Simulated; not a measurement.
# Pd2LaAl3, a composed functional: a self-consistent calculation at fixed positions

Program: an electronic-structure code (development build), plane waves with its own PAW datasets. The cell is strained, with displaced atoms. It was generated, and needn't be a real material.

## Input

Lengths are in Å, energies in eV and positions fractional. Keys for the starting density, mixing and convergence are left out.

```yaml
crystal:
  lattice:
    - [5.517667, 0.00736, -0.001762]
    - [-2.75246, 4.75882, -0.001883]
    - [-0.001352, -0.002449, 4.223912]
  atoms:
    - { symbol: Pd, position: [0.335046, 0.67261, 0.016706] }
    - { symbol: Pd, position: [0.657472, 0.337588, 0.040829] }
    - { symbol: La, position: [0.041334, 0.005284, 0.911631] }
    - { symbol: Al, position: [0.495218, 0.026156, 0.53649] }
    - { symbol: Al, position: [0.538058, 0.496196, 0.477752] }
    - { symbol: Al, position: [0.01758, 0.571581, 0.530355] }
kpoints:
  mp_grid: { grid: [4, 4, 4], shift: [0.5, 0.5, 0.5] }
magnetization:
  spin_polarized: false
scf:
  occupations: { method: fermi_dirac, width: 0.0709 }
  lower_state_search: "off"
hamiltonian:
  pseudopotentials: { kind: paw }
  xc: { exchange: pbe, correlation: pbe }
basis:
  ecutwfc: 420
```

## Result

- Free energy: -21811.6331 eV per cell, -3635.2722 eV per atom (its zero depends on the PAW datasets)
- Energy extrapolated to zero smearing: -21811.6122 eV per cell
- Valence electrons: 56
- k-points at the start of the run: 32
- Spin: not polarised

Electrons near each atom are the smooth valence density's integral over a sphere (radii in Å: Pd 1.40, La 1.40, Al 1.40). The spheres may overlap, only waves up to 11 Å⁻¹ are summed, and the values aren't ionic charges.

| Atom | Electrons |
|---|---|
| Pd 1 | 17.39 |
| Pd 2 | 17.54 |
| La 3 | 8.31 |
| Al 4 | 2.36 |
| Al 5 | 2.48 |
| Al 6 | 2.35 |

Long-wave Fourier components of the smooth valence density, as the integral over the cell of the density times exp(-iG·r), in electrons:

| h k l | d, Å | Re | Im |
|---|---|---|---|
| 1 0 0 | 4.780 | -10.6 | -2.06 |
| 1 -1 0 | 4.769 | -8.88 | -3.76 |
| 0 1 0 | 4.763 | -9.26 | 0.67 |
| 0 0 1 | 4.224 | 29.6 | -1.42 |
| 1 0 -1 | 3.167 | -10.6 | -6.26 |
| 1 0 1 | 3.163 | -6.25 | 3.02 |
| 1 -1 1 | 3.162 | -8.21 | 3.30 |
| 1 -1 -1 | 3.162 | -6.01 | -4.42 |
| 0 1 -1 | 3.162 | -5.98 | -4.27 |
| 0 1 1 | 3.158 | -9.04 | 5.00 |
| 2 -1 0 | 2.759 | 24.2 | 0.39 |
| 1 1 0 | 2.755 | 24.5 | -0.97 |
| 1 -2 0 | 2.749 | 24.3 | 1.50 |
| 2 0 0 | 2.390 | -5.97 | -1.62 |

This state isn't known to be the ground state.
